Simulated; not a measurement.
# Cd6Nd4N2, a composed functional: a self-consistent calculation at fixed positions

Program: an electronic-structure code (development build), plane waves with its own PAW datasets. The cell is disordered. It was generated, and needn't be a real material.

## Input

Lengths are in Å, energies in eV and positions fractional. Keys for the starting density, mixing and convergence are left out.

```yaml
crystal:
  lattice:
    - [6.24234, 0.82173, -0.971742]
    - [-0.308354, 6.63413, 1.622634]
    - [-0.605199, -0.527607, 6.267258]
  atoms:
    - { symbol: Cd, position: [0.294466, 0.582083, 0.74134] }
    - { symbol: Cd, position: [0.114348, 0.954927, 0.597711] }
    - { symbol: Cd, position: [0.423773, 0.190587, 0.733601] }
    - { symbol: Cd, position: [0.680949, 0.544421, 0.040297] }
    - { symbol: Cd, position: [0.964393, 0.678053, 0.362332] }
    - { symbol: Cd, position: [0.890174, 0.485127, 0.732842] }
    - { symbol: Nd, position: [0.457995, 0.723829, 0.342637] }
    - { symbol: Nd, position: [0.674925, 0.159511, 0.34221] }
    - { symbol: "N", position: [0.139693, 0.224697, 0.876053] }
    - { symbol: "N", position: [0.138619, 0.661393, 0.001408] }
    - { symbol: Nd, position: [0.149758, 0.304842, 0.261818] }
    - { symbol: Nd, position: [0.864809, 0.97127, 0.937076] }
kpoints:
  mp_grid: { grid: [3, 3, 3], shift: [0.5, 0.0, 0.0] }
magnetization:
  spin_polarized: false
scf:
  occupations: { method: fermi_dirac }
  lower_state_search: "off"
hamiltonian:
  pseudopotentials: { kind: paw }
  xc:
    exchange: { pbe: { weight: 1.0, kappa: 0.901, mu: 0.2099 } }
    correlation: pbesol
basis:
  ecutwfc: 420
```

## Result

- Free energy: -79641.6845 eV per cell, -6636.8070 eV per atom (its zero depends on the PAW datasets)
- Energy extrapolated to zero smearing: -79640.5339 eV per cell
- Valence electrons: 186
- k-points at the start of the run: 14
- Spin: not polarised

Electrons near each atom are the smooth valence density's integral over a sphere (radii in Å: Cd 1.40, Nd 1.40, N 1.02). The spheres may overlap, only waves up to 11 Å⁻¹ are summed, and the values aren't ionic charges.

| Atom | Electrons |
|---|---|
| Cd 1 | 19.04 |
| Cd 2 | 19.00 |
| Cd 3 | 18.95 |
| Cd 4 | 19.00 |
| Cd 5 | 19.08 |
| Cd 6 | 18.95 |
| Nd 7 | 11.58 |
| Nd 8 | 11.66 |
| N 9 | 4.63 |
| N 10 | 4.60 |
| Nd 11 | 11.66 |
| Nd 12 | 11.60 |

Long-wave Fourier components of the smooth valence density, as its integral over the cell times exp(-iG·r), in electrons:

| h k l | d, Å | Re | Im |
|---|---|---|---|
| 0 1 0 | 6.723 | -25.2 | 8.96 |
| 1 0 0 | 6.134 | 20.4 | -6.19 |
| 0 0 1 | 6.013 | -8.60 | 23.1 |
| 1 0 -1 | 5.014 | -32.3 | 20.2 |
| 0 1 1 | 4.934 | -3.73 | -7.35 |
| 1 1 0 | 4.748 | -1.96 | 6.49 |
| 1 -1 0 | 4.342 | 2.08 | -26.1 |
| 1 -1 -1 | 4.169 | 2.66 | 13.0 |
| 0 1 -1 | 4.134 | -28.9 | -3.70 |
| 1 1 -1 | 3.884 | 2.96 | -13.9 |
| 1 0 1 | 3.815 | 12.1 | 18.0 |
| 1 1 1 | 3.586 | -5.31 | -4.38 |
| 0 2 0 | 3.361 | 12.4 | -37.2 |
| 0 2 1 | 3.183 | 15.6 | 32.5 |

This state isn't known to be the ground state.
